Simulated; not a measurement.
# RuS6Ba2Sr, a composed functional: a self-consistent calculation at fixed positions

Program: an electronic-structure code (development build), plane waves with its own PAW datasets. The cell is a known structure type with other elements put in, at an estimated volume. It was generated, and needn't be a real material.

## Input

Lengths are in Å, energies in eV and positions fractional. Keys for the starting density, mixing and convergence are left out.

```yaml
crystal:
  lattice:
    - [6.922372, 0.0, 0.0]
    - [3.410839, 6.023739, 0.0]
    - [3.410839, 1.988347, 5.686111]
  atoms:
    - { symbol: Ru, position: [0.5, 0.5, 0.5] }
    - { symbol: S, position: [0.7222, 0.7222, 0.2747] }
    - { symbol: S, position: [0.2747, 0.7222, 0.7222] }
    - { symbol: S, position: [0.7222, 0.2747, 0.7222] }
    - { symbol: S, position: [0.2778, 0.2778, 0.7253] }
    - { symbol: S, position: [0.2778, 0.7253, 0.2778] }
    - { symbol: S, position: [0.7253, 0.2778, 0.2778] }
    - { symbol: Ba, position: [0.2505, 0.2505, 0.2505] }
    - { symbol: Ba, position: [0.7495, 0.7495, 0.7495] }
    - { symbol: Sr, position: [0.0, 0.0, 0.0] }
kpoints:
  mp_grid: { grid: [3, 3, 3], shift: [0.5, 0.5, 0.5] }
magnetization:
  spin_polarized: false
scf:
  occupations: { method: fermi_dirac }
  lower_state_search: "off"
hamiltonian:
  pseudopotentials: { kind: paw }
  xc: { exchange: r2scan, correlation: pbe }
basis:
  ecutwfc: 500
```

## Result

- Free energy: -26819.7785 eV per cell, -2681.9778 eV per atom (its zero depends on the PAW datasets)
- Energy extrapolated to zero smearing: -26819.5894 eV per cell
- Valence electrons: 82
- k-points at the start of the run: 6
- Spin: not polarised

Electrons near each atom are the smooth valence density's integral over a sphere (radii in Å: Ru 1.40, S 1.32, Ba 1.40, Sr 1.40). The spheres may overlap, only waves up to 11 Å⁻¹ are summed, and the values aren't ionic charges.

| Atom | Electrons |
|---|---|
| Ru 1 | 16.18 |
| S 2 | 5.53 |
| S 3 | 5.53 |
| S 4 | 5.53 |
| S 5 | 5.53 |
| S 6 | 5.53 |
| S 7 | 5.53 |
| Ba 8 | 7.29 |
| Ba 9 | 7.29 |
| Sr 10 | 8.23 |

Long-wave Fourier components of the smooth valence density, as its integral over the cell times exp(-iG·r), in electrons:

| h k l | d, Å | Re | Im |
|---|---|---|---|
| 0 1 0 | 5.686 | -10.7 | 0.00 |
| 1 0 0 | 5.686 | -10.7 | 0.00 |
| 0 0 1 | 5.686 | -10.7 | 0.00 |
| 1 1 1 | 5.631 | -11.3 | 0.00 |
| 0 1 1 | 4.912 | 17.0 | 0.00 |
| 1 0 1 | 4.912 | 17.0 | 0.00 |
| 1 1 0 | 4.912 | 17.0 | 0.00 |
| 1 -1 0 | 3.486 | 18.8 | 0.00 |
| 0 1 -1 | 3.486 | 18.8 | 0.00 |
| 1 0 -1 | 3.486 | 18.8 | 0.00 |
| 1 2 1 | 3.461 | 18.8 | 0.00 |
| 2 1 1 | 3.461 | 18.8 | 0.00 |
| 1 1 2 | 3.461 | 18.8 | 0.00 |
| 1 -1 -1 | 2.972 | -4.06 | 0.00 |

This state isn't known to be the ground state.
